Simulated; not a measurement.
# SrN8Si6, a composed functional: a self-consistent calculation at fixed positions

Program: an electronic-structure code (development build), plane waves with its own PAW datasets. The cell is a slab in vacuum. It was generated, and needn't be a real material.

## Input

Lengths are in Å, energies in eV and positions fractional. Keys for the starting density, mixing and convergence are left out.

```yaml
crystal:
  lattice:
    - [6.454764, 0.0, 0.0]
    - [-1.741721, 6.17257, 0.0]
    - [0.0, 0.0, 20.59491812]
  atoms:
    - { symbol: Sr, position: [0.562737, 0.463048, 0.43261478] }
    - { symbol: "N", position: [0.338688, 0.680796, 0.54812353] }
    - { symbol: "N", position: [0.821369, 0.185834, 0.41272318] }
    - { symbol: "N", position: [0.098218, 0.233635, 0.52159581] }
    - { symbol: "N", position: [0.062731, 0.587709, 0.43499633] }
    - { symbol: "N", position: [0.739545, 0.874596, 0.52416501] }
    - { symbol: "N", position: [0.450913, 0.938489, 0.4420803] }
    - { symbol: Si, position: [0.922749, 0.064709, 0.47258495] }
    - { symbol: Si, position: [0.145418, 0.86513, 0.41979668] }
    - { symbol: Si, position: [0.222901, 0.175252, 0.58727683] }
    - { symbol: Si, position: [0.093291, 0.516478, 0.52015739] }
    - { symbol: Si, position: [0.837617, 0.741298, 0.5784482] }
    - { symbol: Si, position: [0.492262, 0.961633, 0.52311933] }
    - { symbol: "N", position: [0.864602, 0.530839, 0.56523247] }
    - { symbol: "N", position: [0.414667, 0.106559, 0.56697434] }
kpoints:
  mp_grid: { grid: [3, 3, 1], shift: [0.5, 0.5, 0.0] }
magnetization:
  spin_polarized: false
scf:
  occupations: { method: fermi_dirac }
  lower_state_search: "off"
hamiltonian:
  pseudopotentials: { kind: paw }
  xc: { exchange: rpbe, correlation: pbe }
efield:
  axis: 3
  dipole_correction: true
basis:
  ecutwfc: 420
```

## Result

- Free energy: -10463.6109 eV per cell, -697.5741 eV per atom (its zero depends on the PAW datasets)
- Energy extrapolated to zero smearing: -10463.4955 eV per cell
- Valence electrons: 74
- k-points at the start of the run: 5
- Spin: not polarised

Electrons near each atom are the smooth valence density's integral over a sphere (radii in Å: Sr 1.40, N 1.02, Si 1.40). The spheres may overlap, only waves up to 11 Å⁻¹ are summed, and the values aren't ionic charges.

| Atom | Electrons |
|---|---|
| Sr 1 | 7.87 |
| N 2 | 4.89 |
| N 3 | 4.68 |
| N 4 | 5.36 |
| N 5 | 4.90 |
| N 6 | 5.27 |
| N 7 | 4.85 |
| Si 8 | 5.26 |
| Si 9 | 3.86 |
| Si 10 | 5.20 |
| Si 11 | 5.08 |
| Si 12 | 5.51 |
| Si 13 | 6.14 |
| N 14 | 5.29 |
| N 15 | 5.52 |

Long-wave Fourier components of the smooth valence density, as its integral over the cell times exp(-iG·r), in electrons:

| h k l | d, Å | Re | Im |
|---|---|---|---|
| 0 0 1 | 20.595 | -67.6 | -0.98 |
| 0 0 2 | 10.297 | 50.8 | 1.35 |
| 0 0 3 | 6.865 | -28.7 | -0.65 |
| 1 0 0 | 6.212 | 0.70 | 0.10 |
| 0 1 0 | 6.173 | 1.17 | 1.17 |
| 1 0 1 | 5.947 | 1.90 | 0.56 |
| 1 0 -1 | 5.947 | -2.92 | -0.42 |
| 0 1 1 | 5.913 | -2.17 | -0.46 |
| 0 1 -1 | 5.913 | -0.10 | -2.42 |
| 1 0 2 | 5.319 | -3.82 | -1.49 |
| 1 0 -2 | 5.319 | 4.17 | 0.40 |
| 0 1 2 | 5.294 | 2.98 | 0.31 |
| 0 1 -2 | 5.294 | -0.62 | 3.82 |
| 0 0 4 | 5.149 | 7.58 | -1.23 |

This state isn't known to be the ground state.
